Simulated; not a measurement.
# F3La, PBE: a self-consistent calculation at fixed positions

Program: an electronic-structure code (development build), plane waves with its own PAW datasets. The cell is strained, with displaced atoms. It was generated, and needn't be a real material.

## Input

Lengths are in Å, energies in eV and positions fractional. Keys for the starting density, mixing and convergence are left out.

```yaml
crystal:
  lattice:
    - [0.001066, 3.746103, -0.00529]
    - [3.768266, 0.001066, -0.003516]
    - [1.887733, 1.878199, -3.25264]
  atoms:
    - { symbol: F, position: [0.264008, 0.813828, 0.495047] }
    - { symbol: F, position: [0.679063, 0.262942, 0.469629] }
    - { symbol: La, position: [0.066676, 0.972284, 0.036633] }
    - { symbol: F, position: [0.443033, 0.441832, 0.083664] }
kpoints:
  mp_grid: { grid: [6, 6, 6], shift: [0.5, 0.5, 0.5] }
magnetization:
  spin_polarized: false
scf:
  occupations: { method: fermi_dirac, width: 0.0487 }
  lower_state_search: "off"
hamiltonian:
  pseudopotentials: { kind: paw }
  xc: pbe
basis:
  ecutwfc: 420
```

## Result

- Free energy: -8680.9471 eV per cell, -2170.2368 eV per atom (its zero depends on the PAW datasets)
- Energy extrapolated to zero smearing: -8680.9471 eV per cell
- Valence electrons: 32
- k-points at the start of the run: 108
- Spin: not polarised

Electrons near each atom are the smooth valence density's integral over a sphere (radii in Å: F 0.96, La 1.40). The spheres may overlap, only waves up to 11 Å⁻¹ are summed, and the values aren't ionic charges.

| Atom | Electrons |
|---|---|
| F 1 | 6.80 |
| F 2 | 6.81 |
| La 3 | 8.31 |
| F 4 | 6.77 |

Long-wave Fourier components of the smooth valence density, as its integral over the cell times exp(-iG·r), in electrons:

| h k l | d, Å | Re | Im |
|---|---|---|---|
| 0 1 1 | 3.262 | -3.78 | 1.01 |
| 0 1 0 | 3.257 | 0.90 | -1.67 |
| 1 0 1 | 3.249 | 1.71 | -0.76 |
| 0 0 1 | 3.248 | -1.92 | -5.17 |
| 1 0 0 | 3.241 | -4.16 | -4.43 |
| 1 1 1 | 2.657 | -1.04 | -0.90 |
| 1 -1 0 | 2.656 | -1.45 | -5.98 |
| 1 1 2 | 2.060 | 12.1 | -1.26 |
| 1 -1 1 | 2.057 | 11.8 | 0.85 |
| 1 -1 -1 | 2.055 | 13.0 | 4.01 |
| 1 1 0 | 2.054 | 12.2 | 1.89 |
| 0 2 1 | 1.884 | 11.2 | -1.62 |
| 0 1 2 | 1.879 | 0.50 | 1.97 |
| 1 0 2 | 1.877 | -4.99 | 0.31 |

This state isn't known to be the ground state.
